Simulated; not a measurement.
# Fe2Al4O8, r2SCAN: a self-consistent calculation at fixed positions

Program: an electronic-structure code (development build), plane waves with its own PAW datasets. The cell is a slab in vacuum. It was generated, and needn't be a real material.

## Input

Lengths are in Å, energies in eV and positions fractional. Keys for the starting density, mixing and convergence are left out.

```yaml
crystal:
  lattice:
    - [5.859476, 0.0, 0.0]
    - [2.96749, -5.448742, 0.0]
    - [0.0, 0.0, 20.65813013]
  atoms:
    - { symbol: Fe, position: [0.354156, 0.354513, 0.55001379] }
    - { symbol: Fe, position: [0.025891, 0.015784, 0.49489542] }
    - { symbol: Al, position: [0.535107, 0.526693, 0.41219333] }
    - { symbol: Al, position: [0.034832, 0.522258, 0.41146028] }
    - { symbol: Al, position: [0.532984, 0.024558, 0.41309403] }
    - { symbol: Al, position: [0.703896, 0.67539, 0.52591556] }
    - { symbol: O, position: [0.556776, 0.517749, 0.58106516] }
    - { symbol: O, position: [0.406728, 0.833566, 0.4611834] }
    - { symbol: O, position: [0.539793, 0.983469, 0.58184857] }
    - { symbol: O, position: [0.030906, 0.005576, 0.58853972] }
    - { symbol: O, position: [0.992781, 0.529926, 0.58032573] }
    - { symbol: O, position: [0.849082, 0.841485, 0.46240472] }
    - { symbol: O, position: [0.365144, 0.344183, 0.45828052] }
    - { symbol: O, position: [0.85002, 0.39374, 0.46708158] }
kpoints:
  mp_grid: { grid: [4, 4, 1], shift: [0.0, 0.5, 0.0] }
magnetization:
  spin_polarized: false
scf:
  occupations: { method: fermi_dirac }
  lower_state_search: "off"
hamiltonian:
  pseudopotentials: { kind: paw }
  xc: r2scan
efield:
  axis: 3
  dipole_correction: true
  amplitude: 0.14
basis:
  ecutwfc: 500
```

## Result

- Free energy: -15672.8400 eV per cell, -1119.4886 eV per atom (its zero depends on the PAW datasets)
- Energy extrapolated to zero smearing: -15672.6807 eV per cell
- Valence electrons: 92
- k-points at the start of the run: 8
- Spin: not polarised

Electrons near each atom are the smooth valence density's integral over a sphere (radii in Å: Fe 1.40, Al 1.40, O 0.95). The spheres may overlap, only waves up to 11 Å⁻¹ are summed, and the values aren't ionic charges.

| Atom | Electrons |
|---|---|
| Fe 1 | 15.63 |
| Fe 2 | 15.56 |
| Al 3 | 2.30 |
| Al 4 | 2.32 |
| Al 5 | 2.44 |
| Al 6 | 3.09 |
| O 7 | 5.47 |
| O 8 | 5.77 |
| O 9 | 5.40 |
| O 10 | 5.25 |
| O 11 | 5.52 |
| O 12 | 5.77 |
| O 13 | 5.77 |
| O 14 | 5.76 |

Long-wave Fourier components of the smooth valence density, as its integral over the cell times exp(-iG·r), in electrons:

| h k l | d, Å | Re | Im |
|---|---|---|---|
| 0 0 1 | 20.658 | -84.9 | 6.75 |
| 0 0 2 | 10.329 | 66.1 | -11.8 |
| 0 0 3 | 6.886 | -41.7 | 13.3 |
| 0 1 0 | 5.449 | 1.34 | -7.21 |
| 0 1 1 | 5.269 | 0.67 | 5.39 |
| 0 1 -1 | 5.269 | -4.60 | 8.66 |
| 1 1 0 | 5.176 | 3.65 | 6.48 |
| 0 0 4 | 5.165 | 18.4 | -9.93 |
| 1 0 0 | 5.146 | 1.85 | -7.08 |
| 1 1 1 | 5.021 | -6.72 | -6.28 |
| 1 1 -1 | 5.021 | -1.62 | -5.71 |
| 1 0 1 | 4.993 | -0.27 | 5.62 |
| 1 0 -1 | 4.993 | -4.71 | 8.19 |
| 0 1 2 | 4.819 | -1.40 | -2.83 |

This state isn't known to be the ground state.
